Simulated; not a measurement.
# Te4, PBE: a self-consistent calculation at fixed positions

Program: an electronic-structure code (development build), plane waves with its own PAW datasets. The cell is a known structure type with other elements put in, at an estimated volume. It was generated, and needn't be a real material.

## Input

Lengths are in Å, energies in eV and positions fractional. Keys for the starting density, mixing and convergence are left out.

```yaml
crystal:
  lattice:
    - [3.994154, 2.381968, 0.0]
    - [3.994154, -2.381968, 0.0]
    - [0.0, 0.0, -10.573615]
  atoms:
    - { symbol: Te, position: [0.602, 0.968, 0.9003] }
    - { symbol: Te, position: [0.032, 0.398, 0.5997] }
    - { symbol: Te, position: [0.398, 0.032, 0.0997] }
    - { symbol: Te, position: [0.968, 0.602, 0.4003] }
kpoints:
  mp_grid: { grid: [5, 5, 2], shift: [0.5, 0.5, 0.0] }
magnetization:
  spin_polarized: false
scf:
  occupations: { method: fermi_dirac, width: 0.0108 }
  lower_state_search: "off"
hamiltonian:
  pseudopotentials: { kind: paw }
  xc: pbe
basis:
  ecutwfc: 420
```

## Result

- Free energy: -27915.3241 eV per cell, -6978.8310 eV per atom (its zero depends on the PAW datasets)
- Energy extrapolated to zero smearing: -27915.3215 eV per cell
- Valence electrons: 64
- k-points at the start of the run: 18
- Spin: not polarised

Electrons near each atom are the smooth valence density's integral over a sphere (radii in Å: Te 1.40). The spheres may overlap, only waves up to 11 Å⁻¹ are summed, and the values aren't ionic charges.

| Atom | Electrons |
|---|---|
| Te 1 | 14.26 |
| Te 2 | 14.26 |
| Te 3 | 14.26 |
| Te 4 | 14.26 |

Long-wave Fourier components of the smooth valence density, as its integral over the cell times exp(-iG·r), in electrons:

| h k l | d, Å | Re | Im |
|---|---|---|---|
| 0 0 2 | 5.287 | 16.3 | 0.00 |
| 0 1 0 | 4.092 | 4.11 | 0.00 |
| 1 0 0 | 4.092 | 4.11 | 0.00 |
| 1 1 0 | 3.994 | -41.5 | 0.00 |
| 0 1 1 | 3.816 | 37.4 | 0.00 |
| 0 1 -1 | 3.816 | 27.1 | 0.00 |
| 1 0 1 | 3.816 | -37.4 | 0.00 |
| 1 0 -1 | 3.816 | -27.1 | 0.00 |
| 0 1 2 | 3.236 | -13.9 | 0.00 |
| 0 1 -2 | 3.236 | 16.2 | 0.00 |
| 1 0 2 | 3.236 | -13.9 | 0.00 |
| 1 0 -2 | 3.236 | 16.2 | 0.00 |
| 1 1 2 | 3.187 | -27.1 | 0.00 |
| 1 1 -2 | 3.187 | 4.71 | 0.00 |

This state isn't known to be the ground state.
